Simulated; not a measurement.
# Se6Tl6B2, a composed functional: a self-consistent calculation at fixed positions

Program: an electronic-structure code (development build), plane waves with its own PAW datasets. The cell is a known structure type with other elements put in, at an estimated volume. It was generated, and needn't be a real material.

## Input

Lengths are in Å, energies in eV and positions fractional. Keys for the starting density, mixing and convergence are left out.

```yaml
crystal:
  lattice:
    - [5.683717, 0.0, 0.0]
    - [0.0, 10.126079, 0.0]
    - [-0.98776, 0.0, 6.914382]
  atoms:
    - { symbol: Se, position: [0.6772, 0.25, 0.4384] }
    - { symbol: Se, position: [0.3228, 0.75, 0.5616] }
    - { symbol: Tl, position: [0.7298, 0.5553, 0.329] }
    - { symbol: Tl, position: [0.2702, 0.0553, 0.671] }
    - { symbol: Tl, position: [0.2702, 0.4447, 0.671] }
    - { symbol: Tl, position: [0.7298, 0.9447, 0.329] }
    - { symbol: B, position: [0.396, 0.25, 0.254] }
    - { symbol: B, position: [0.604, 0.75, 0.746] }
    - { symbol: Se, position: [0.2461, 0.0858, 0.1722] }
    - { symbol: Se, position: [0.7539, 0.5858, 0.8278] }
    - { symbol: Se, position: [0.7539, 0.9142, 0.8278] }
    - { symbol: Se, position: [0.2461, 0.4142, 0.1722] }
    - { symbol: Tl, position: [0.8232, 0.25, 0.9746] }
    - { symbol: Tl, position: [0.1768, 0.75, 0.0254] }
kpoints:
  mp_grid: { grid: [3, 2, 3], shift: [0.5, 0.5, 0.5] }
magnetization:
  spin_polarized: false
scf:
  occupations: { method: fermi_dirac }
  lower_state_search: "off"
hamiltonian:
  pseudopotentials: { kind: paw }
  xc: { exchange: r2scan, correlation: pbe }
basis:
  ecutwfc: 500
```

## Result

- Free energy: -101924.9809 eV per cell, -7280.3558 eV per atom (its zero depends on the PAW datasets)
- Energy extrapolated to zero smearing: -101924.9808 eV per cell
- Valence electrons: 180
- k-points at the start of the run: 5
- Spin: not polarised

Electrons near each atom are the smooth valence density's integral over a sphere (radii in Å: Se 1.40, Tl 1.40, B 1.15). The spheres may overlap, only waves up to 11 Å⁻¹ are summed, and the values aren't ionic charges.

| Atom | Electrons |
|---|---|
| Se 1 | 15.21 |
| Se 2 | 15.21 |
| Tl 3 | 11.13 |
| Tl 4 | 11.13 |
| Tl 5 | 11.13 |
| Tl 6 | 11.13 |
| B 7 | 3.15 |
| B 8 | 3.15 |
| Se 9 | 15.23 |
| Se 10 | 15.23 |
| Se 11 | 15.23 |
| Se 12 | 15.23 |
| Tl 13 | 11.14 |
| Tl 14 | 11.14 |

Long-wave Fourier components of the smooth valence density, as the integral over the cell of the density times exp(-iG·r), in electrons:

| h k l | d, Å | Re | Im |
|---|---|---|---|
| 0 0 1 | 6.914 | 1.01 | 0.00 |
| 0 1 1 | 5.710 | -25.3 | 0.00 |
| 0 1 -1 | 5.710 | 25.3 | 0.00 |
| 1 0 0 | 5.627 | -10.9 | 0.00 |
| 0 2 0 | 5.063 | 4.99 | 0.00 |
| 1 1 0 | 4.918 | -1.80 | 0.00 |
| 1 -1 0 | 4.918 | 1.80 | 0.00 |
| 1 0 -1 | 4.702 | 32.6 | 0.00 |
| 1 1 -1 | 4.265 | -18.8 | 0.00 |
| 1 -1 -1 | 4.265 | 18.8 | 0.00 |
| 1 0 1 | 4.090 | 10.8 | 0.00 |
| 0 2 1 | 4.085 | 4.59 | 0.00 |
| 0 2 -1 | 4.085 | 4.59 | 0.00 |
| 1 1 1 | 3.792 | -6.05 | 0.00 |

This state isn't known to be the ground state.
